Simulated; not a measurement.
# F6TiRb2K, r2SCAN +U: a self-consistent calculation at fixed positions

Program: an electronic-structure code (development build), plane waves with its own PAW datasets. The cell is strained, with displaced atoms. It was generated, and needn't be a real material.

## Input

Lengths are in Å, energies in eV and positions fractional. Keys for the starting density, mixing and convergence are left out.

```yaml
crystal:
  lattice:
    - [0.118759, 4.246161, 4.538752]
    - [4.302073, 0.077777, 4.579734]
    - [4.360423, 4.345493, 0.019427]
  atoms:
    - { symbol: F, position: [0.791875, 0.185506, 0.2572] }
    - { symbol: F, position: [0.213564, 0.775822, 0.214982] }
    - { symbol: F, position: [0.240589, 0.770651, 0.75586] }
    - { symbol: F, position: [0.777932, 0.190592, 0.777461] }
    - { symbol: F, position: [0.209271, 0.173241, 0.811717] }
    - { symbol: F, position: [0.761082, 0.733581, 0.208701] }
    - { symbol: Ti, position: [0.980819, 0.962162, 0.059431] }
    - { symbol: Rb, position: [0.281866, 0.251329, 0.220034] }
    - { symbol: Rb, position: [0.723549, 0.772834, 0.784654] }
    - { symbol: K, position: [0.506576, 0.440415, 0.525061] }
kpoints:
  mp_grid: { grid: [4, 4, 4], shift: [0.5, 0.0, 0.5] }
magnetization:
  spin_polarized: true
scf:
  occupations: { method: methfessel_paxton, width: 0.0586 }
hamiltonian:
  pseudopotentials: { kind: paw }
  xc: r2scan
  hubbard: { projectors: atomic, sites: [{ species: Ti, l: d, u_eff: 2.99 }] }
basis:
  ecutwfc: 500
```

## Result

- Free energy: -15472.6992 eV per cell, -1547.2699 eV per atom (its zero depends on the PAW datasets)
- Energy extrapolated to zero smearing: -15472.6992 eV per cell
- Valence electrons: 81
- k-points at the start of the run: 32
- Spin: collinear
- Total spin moment of the cell: about 1.0 μB

Electrons near each atom are the smooth valence density's integral over a sphere (radii in Å: F 0.96, Ti 1.40, Rb 1.40, K 1.40). The spheres may overlap, only waves up to 11 Å⁻¹ are summed, and the values aren't ionic charges. The spin moments are the program's own, from other spheres that don't overlap.

| Atom | Electrons | Spin moment, μB |
|---|---|---|
| F 1 | 6.83 | 0.02 |
| F 2 | 6.88 | -0.01 |
| F 3 | 6.74 | 0.00 |
| F 4 | 6.77 | -0.01 |
| F 5 | 6.76 | 0.00 |
| F 6 | 6.75 | 0.01 |
| Ti 7 | 12.35 | 0.59 |
| Rb 8 | 7.46 | 0.00 |
| Rb 9 | 7.48 | 0.00 |
| K 10 | 8.06 | 0.00 |

Eigenvalues of the Hubbard occupation matrices (spin up; spin down):

- Ti 7 3d: 0.19 0.21 0.30 0.39 0.99; 0.14 0.18 0.20 0.29 0.37

Long-wave Fourier components of the smooth valence density, as the integral over the cell of the density times exp(-iG·r), in electrons:

| h k l | d, Å | Re | Im |
|---|---|---|---|
| 1 1 1 | 5.113 | 4.78 | -0.71 |
| 0 0 1 | 5.084 | 11.2 | -2.37 |
| 0 1 0 | 4.984 | 12.8 | 1.14 |
| 1 0 0 | 4.923 | 6.82 | 1.51 |
| 1 1 0 | 4.549 | 17.1 | 4.07 |
| 0 1 1 | 4.269 | 16.4 | 4.56 |
| 1 0 1 | 4.254 | 16.6 | -5.11 |
| 1 2 1 | 3.135 | 11.5 | -2.11 |
| 0 1 -1 | 3.115 | 10.7 | 4.03 |
| 2 1 1 | 3.099 | 11.7 | -7.23 |
| 1 0 -1 | 3.092 | 9.94 | 3.22 |
| 1 1 2 | 3.078 | 9.02 | -2.33 |
| 1 -1 0 | 2.953 | 10.8 | -1.39 |
| 2 2 1 | 2.727 | 1.88 | -2.25 |

This state isn't known to be the ground state.
